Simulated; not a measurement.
# Ca7O2Tl3, r2SCAN: a self-consistent calculation at fixed positions

Program: an electronic-structure code (development build), plane waves with its own PAW datasets. The cell is a known structure type with other elements put in, at an estimated volume. It was generated, and needn't be a real material.

## Input

Lengths are in Å, energies in eV and positions fractional. Keys for the starting density, mixing and convergence are left out.

```yaml
crystal:
  lattice:
    - [4.947649, 0.0, 0.0]
    - [2.473824, -12.500537, 0.0]
    - [0.0, 0.0, -4.927454]
  atoms:
    - { symbol: Ca, position: [0.0, 0.0, 0.0] }
    - { symbol: O, position: [0.1027, 0.7946, 0.0] }
    - { symbol: O, position: [0.8973, 0.2054, 0.0] }
    - { symbol: Ca, position: [0.40004, 0.19992, 0.0] }
    - { symbol: Ca, position: [0.59996, 0.80008, 0.0] }
    - { symbol: Ca, position: [0.1982, 0.6036, 0.0] }
    - { symbol: Ca, position: [0.8018, 0.3964, 0.0] }
    - { symbol: Tl, position: [0.29317, 0.41366, 0.5] }
    - { symbol: Tl, position: [0.70683, 0.58634, 0.5] }
    - { symbol: Tl, position: [0.5, 0.0, 0.5] }
    - { symbol: Ca, position: [0.0998, 0.8004, 0.5] }
    - { symbol: Ca, position: [0.9002, 0.1996, 0.5] }
kpoints:
  mp_grid: { grid: [4, 2, 4], shift: [0.0, 0.5, 0.5] }
magnetization:
  spin_polarized: false
scf:
  occupations: { method: fermi_dirac, width: 0.1385 }
  lower_state_search: "off"
hamiltonian:
  pseudopotentials: { kind: paw }
  xc: r2scan
basis:
  ecutwfc: 500
```

## Result

- Free energy: -48275.6394 eV per cell, -4022.9699 eV per atom (its zero depends on the PAW datasets)
- Energy extrapolated to zero smearing: -48275.5276 eV per cell
- Valence electrons: 121
- k-points at the start of the run: 8
- Spin: not polarised

Electrons near each atom are the smooth valence density's integral over a sphere (radii in Å: Ca 1.40, O 0.95, Tl 1.40). The spheres may overlap, only waves up to 11 Å⁻¹ are summed, and the values aren't ionic charges.

| Atom | Electrons |
|---|---|
| Ca 1 | 8.40 |
| O 2 | 5.65 |
| O 3 | 5.65 |
| Ca 4 | 8.43 |
| Ca 5 | 8.43 |
| Ca 6 | 8.42 |
| Ca 7 | 8.42 |
| Tl 8 | 11.34 |
| Tl 9 | 11.34 |
| Tl 10 | 11.38 |
| Ca 11 | 8.43 |
| Ca 12 | 8.43 |

Long-wave Fourier components of the smooth valence density, as its integral over the cell times exp(-iG·r), in electrons:

| h k l | d, Å | Re | Im |
|---|---|---|---|
| 0 1 0 | 12.501 | 0.60 | 0.00 |
| 0 2 0 | 6.250 | -2.08 | 0.00 |
| 0 0 1 | 4.928 | 3.38 | 0.00 |
| 1 0 0 | 4.854 | 5.46 | 0.00 |
| 1 1 0 | 4.854 | 5.46 | 0.00 |
| 0 1 1 | 4.584 | 5.43 | 0.00 |
| 0 1 -1 | 4.584 | 5.43 | 0.00 |
| 1 2 0 | 4.254 | -4.06 | 0.00 |
| 1 -1 0 | 4.254 | -4.06 | 0.00 |
| 0 3 0 | 4.167 | -7.98 | 0.00 |
| 0 2 1 | 3.870 | -15.5 | 0.00 |
| 0 2 -1 | 3.870 | -15.5 | 0.00 |
| 1 3 0 | 3.517 | -15.2 | 0.00 |
| 1 -2 0 | 3.517 | -15.2 | 0.00 |

This state isn't known to be the ground state.
